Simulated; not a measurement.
# NiGd2O2, r2SCAN +U with spin-orbit coupling: a self-consistent calculation at fixed positions

Program: an electronic-structure code (development build), plane waves with its own PAW datasets. The cell is a known structure type with other elements put in, at an estimated volume. It was generated, and needn't be a real material.

## Input

Lengths are in Å, energies in eV and positions fractional. Keys for the starting density, mixing and convergence are left out.

```yaml
crystal:
  lattice:
    - [0.0, 3.335962, 0.0]
    - [4.493166, 0.0, 0.0]
    - [2.246583, 1.667981, -5.417488]
  atoms:
    - { symbol: Ni, position: [0.0, 0.5, 0.0], spin: 2, spin_axis: [0.36845, 0.27356, -0.88849] }
    - { symbol: Gd, position: [0.293, 0.793, 0.414], spin: 7, spin_axis: [0.36845, 0.27356, -0.88849] }
    - { symbol: Gd, position: [0.707, 0.207, 0.586], spin: 7, spin_axis: [0.36845, 0.27356, -0.88849] }
    - { symbol: O, position: [0.356, 0.356, 0.288] }
    - { symbol: O, position: [0.644, 0.644, 0.712] }
kpoints:
  mp_grid: { grid: [6, 4, 4], shift: [0.0, 0.0, 0.0] }
magnetization:
  noncollinear: true
  spin_orbit: true
scf:
  occupations: { method: cold, width: 0.0152 }
hamiltonian:
  pseudopotentials: { kind: paw_fr }
  xc: r2scan
  hubbard:
    projectors: all-electron-ortho-atomic
    sites:
      - { species: Gd, l: f, u_eff: 3.01 }
      - { species: Ni, l: d, u_eff: 2.65 }
basis:
  ecutwfc: 500
```

## Result

- Free energy: -25636.1008 eV per cell, -5127.2202 eV per atom (its zero depends on the PAW datasets)
- Energy extrapolated to zero smearing: -25636.1008 eV per cell
- Valence electrons: 66
- k-points at the start of the run: 52
- Spin: spinor wavefunctions
- Total spin moment of the cell: about (6.1, 4.5, -14.8) μB

Electrons near each atom are the smooth valence density's integral over a sphere (radii in Å: Ni 1.38, Gd 1.40, O 0.95). The spheres may overlap, only waves up to 11 Å⁻¹ are summed, and the values aren't ionic charges. The spin moments are the program's own, under a smooth weight round each atom that overlaps its neighbours', so an atom can show some of a neighbour's spin and they needn't add up to the total.

| Atom | Electrons | Spin moment (x, y, z), μB |
|---|---|---|
| Ni 1 | 17.09 | 0.41, 0.30, -0.99 |
| Gd 2 | 16.08 | 2.59, 1.92, -6.25 |
| Gd 3 | 16.08 | 2.59, 1.92, -6.25 |
| O 4 | 5.72 | 0.11, 0.08, -0.26 |
| O 5 | 5.72 | 0.11, 0.08, -0.26 |

Eigenvalues of the Hubbard occupation matrices (spin and orbital together):

- Ni 1 3d: 0.06 0.81 0.95 0.97 0.98 0.98 0.98 0.99 0.99 1.00
- Gd 2 4f: 0.00 0.00 0.00 0.00 0.01 0.01 0.01 0.99 1.00 1.00 1.00 1.00 1.00 1.00
- Gd 3 4f: 0.00 0.00 0.00 0.00 0.01 0.01 0.01 0.99 1.00 1.00 1.00 1.00 1.00 1.00

Long-wave Fourier components of the smooth valence density, as its integral over the cell times exp(-iG·r), in electrons:

| h k l | d, Å | Re | Im |
|---|---|---|---|
| 0 0 1 | 5.418 | -11.6 | 0.00 |
| 0 1 0 | 4.150 | -14.7 | 0.00 |
| 0 1 1 | 4.150 | -14.7 | 0.00 |
| 1 0 0 | 3.188 | 2.55 | 0.00 |
| 1 0 1 | 3.188 | 2.55 | 0.00 |
| 0 1 2 | 2.815 | -19.6 | 0.00 |
| 0 1 -1 | 2.815 | -19.6 | 0.00 |
| 0 0 2 | 2.709 | 14.6 | 0.00 |
| 1 1 1 | 2.678 | -23.1 | 0.00 |
| 1 -1 0 | 2.678 | -23.1 | 0.00 |
| 1 0 2 | 2.451 | 31.7 | 0.00 |
| 1 0 -1 | 2.451 | 31.7 | 0.00 |
| 1 1 0 | 2.401 | 0.47 | 0.00 |
| 1 1 2 | 2.401 | 0.47 | 0.00 |

This state isn't known to be the ground state.
